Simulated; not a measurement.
# CuN3, r2SCAN: a self-consistent calculation at fixed positions

Program: an electronic-structure code (development build), plane waves with its own PAW datasets. The cell is a known structure type with other elements put in, then strained and with its atoms displaced. It was generated, and needn't be a real material.

## Input

Lengths are in Å, energies in eV and positions fractional. Keys for the starting density, mixing and convergence are left out.

```yaml
crystal:
  lattice:
    - [3.245734, 0.029966, 0.000171]
    - [0.029966, 3.146563, 0.017943]
    - [0.000171, 0.017943, 3.094566]
  atoms:
    - { symbol: Cu, position: [0.982739, 0.036135, 0.00895] }
    - { symbol: "N", position: [0.019285, 0.500242, 0.533265] }
    - { symbol: "N", position: [0.489235, 0.997571, 0.517343] }
    - { symbol: "N", position: [0.547927, 0.458246, 0.068624] }
kpoints:
  mp_grid: { grid: [6, 6, 6], shift: [0.0, 0.0, 0.0] }
magnetization:
  spin_polarized: false
scf:
  occupations: { method: fermi_dirac }
  lower_state_search: "off"
hamiltonian:
  pseudopotentials: { kind: paw }
  xc: r2scan
basis:
  ecutwfc: 500
```

## Result

- Free energy: -7773.6922 eV per cell, -1943.4230 eV per atom (its zero depends on the PAW datasets)
- Energy extrapolated to zero smearing: -7773.6607 eV per cell
- Valence electrons: 34
- k-points at the start of the run: 112
- Spin: not polarised

Electrons near each atom are the smooth valence density's integral over a sphere (radii in Å: Cu 1.40, N 1.02). The spheres may overlap, only waves up to 11 Å⁻¹ are summed, and the values aren't ionic charges.

| Atom | Electrons |
|---|---|
| Cu 1 | 19.12 |
| N 2 | 4.49 |
| N 3 | 4.47 |
| N 4 | 4.48 |

Long-wave Fourier components of the smooth valence density, as its integral over the cell times exp(-iG·r), in electrons:

| h k l | d, Å | Re | Im |
|---|---|---|---|
| 1 0 0 | 3.245 | 11.6 | 2.00 |
| 0 1 0 | 3.146 | 11.1 | -4.14 |
| 0 0 1 | 3.094 | 11.1 | -1.12 |
| 1 1 0 | 2.280 | 10.0 | -1.49 |
| 1 0 -1 | 2.240 | 9.82 | 1.95 |
| 1 0 1 | 2.240 | 10.7 | 2.89 |
| 1 -1 0 | 2.238 | 8.95 | 3.05 |
| 0 1 1 | 2.219 | 9.47 | -3.35 |
| 0 1 -1 | 2.193 | 10.2 | -3.39 |
| 1 1 1 | 1.843 | 15.2 | -3.18 |
| 1 1 -1 | 1.829 | 15.4 | 0.41 |
| 1 -1 -1 | 1.821 | 14.6 | 4.23 |
| 1 -1 1 | 1.806 | 14.1 | 0.97 |
| 2 0 0 | 1.623 | 12.7 | 1.20 |

This state isn't known to be the ground state.
